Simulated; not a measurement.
# F4C2N2, PBE: a self-consistent calculation at fixed positions

Program: an electronic-structure code (development build), plane waves with its own PAW datasets. The cell is a known structure type with other elements put in, at an estimated volume. It was generated, and needn't be a real material.

## Input

Lengths are in Å, energies in eV and positions fractional. Keys for the starting density, mixing and convergence are left out.

```yaml
crystal:
  lattice:
    - [3.988418, 2.469239, 0.0]
    - [3.988418, -2.469239, 0.0]
    - [0.0, 0.0, -4.461153]
  atoms:
    - { symbol: F, position: [0.424, 0.826, 0.932] }
    - { symbol: F, position: [0.576, 0.174, 0.432] }
    - { symbol: F, position: [0.174, 0.576, 0.932] }
    - { symbol: F, position: [0.826, 0.424, 0.432] }
    - { symbol: C, position: [0.129, 0.871, 0.0] }
    - { symbol: C, position: [0.871, 0.129, 0.5] }
    - { symbol: "N", position: [0.915, 0.085, 0.797] }
    - { symbol: "N", position: [0.085, 0.915, 0.297] }
kpoints:
  mp_grid: { grid: [4, 4, 4], shift: [0.5, 0.5, 0.0] }
magnetization:
  spin_polarized: false
scf:
  occupations: { method: fermi_dirac, width: 0.1069 }
  lower_state_search: "off"
hamiltonian:
  pseudopotentials: { kind: paw }
  xc: pbe
basis:
  ecutwfc: 420
```

## Result

- Free energy: -4494.6037 eV per cell, -561.8255 eV per atom (its zero depends on the PAW datasets)
- Energy extrapolated to zero smearing: -4494.5114 eV per cell
- Valence electrons: 46
- k-points at the start of the run: 18
- Spin: not polarised

Electrons near each atom are the smooth valence density's integral over a sphere (radii in Å: F 0.96, C 1.06, N 1.02). The spheres may overlap, only waves up to 11 Å⁻¹ are summed, and the values aren't ionic charges.

| Atom | Electrons |
|---|---|
| F 1 | 6.87 |
| F 2 | 6.87 |
| F 3 | 6.87 |
| F 4 | 6.87 |
| C 5 | 5.98 |
| C 6 | 5.98 |
| N 7 | 5.34 |
| N 8 | 5.34 |

Long-wave Fourier components of the smooth valence density, as its integral over the cell times exp(-iG·r), in electrons:

| h k l | d, Å | Re | Im |
|---|---|---|---|
| 0 1 0 | 4.199 | 5.32 | 0.00 |
| 1 0 0 | 4.199 | 5.32 | 0.00 |
| 1 1 0 | 3.988 | 13.1 | 0.00 |
| 0 1 1 | 3.058 | -2.74 | 15.2 |
| 0 1 -1 | 3.058 | 2.74 | 15.2 |
| 1 0 1 | 3.058 | 2.74 | -15.2 |
| 1 0 -1 | 3.058 | -2.74 | -15.2 |
| 1 -1 0 | 2.469 | -13.2 | 0.00 |
| 2 1 0 | 2.341 | 10.6 | 0.00 |
| 1 2 0 | 2.341 | 10.6 | 0.00 |
| 0 0 2 | 2.231 | 10.2 | 16.0 |
| 1 -1 1 | 2.160 | -7.94 | 7.57 |
| 1 -1 -1 | 2.160 | 7.94 | 7.57 |
| 0 2 0 | 2.099 | 2.25 | 0.00 |

This state isn't known to be the ground state.
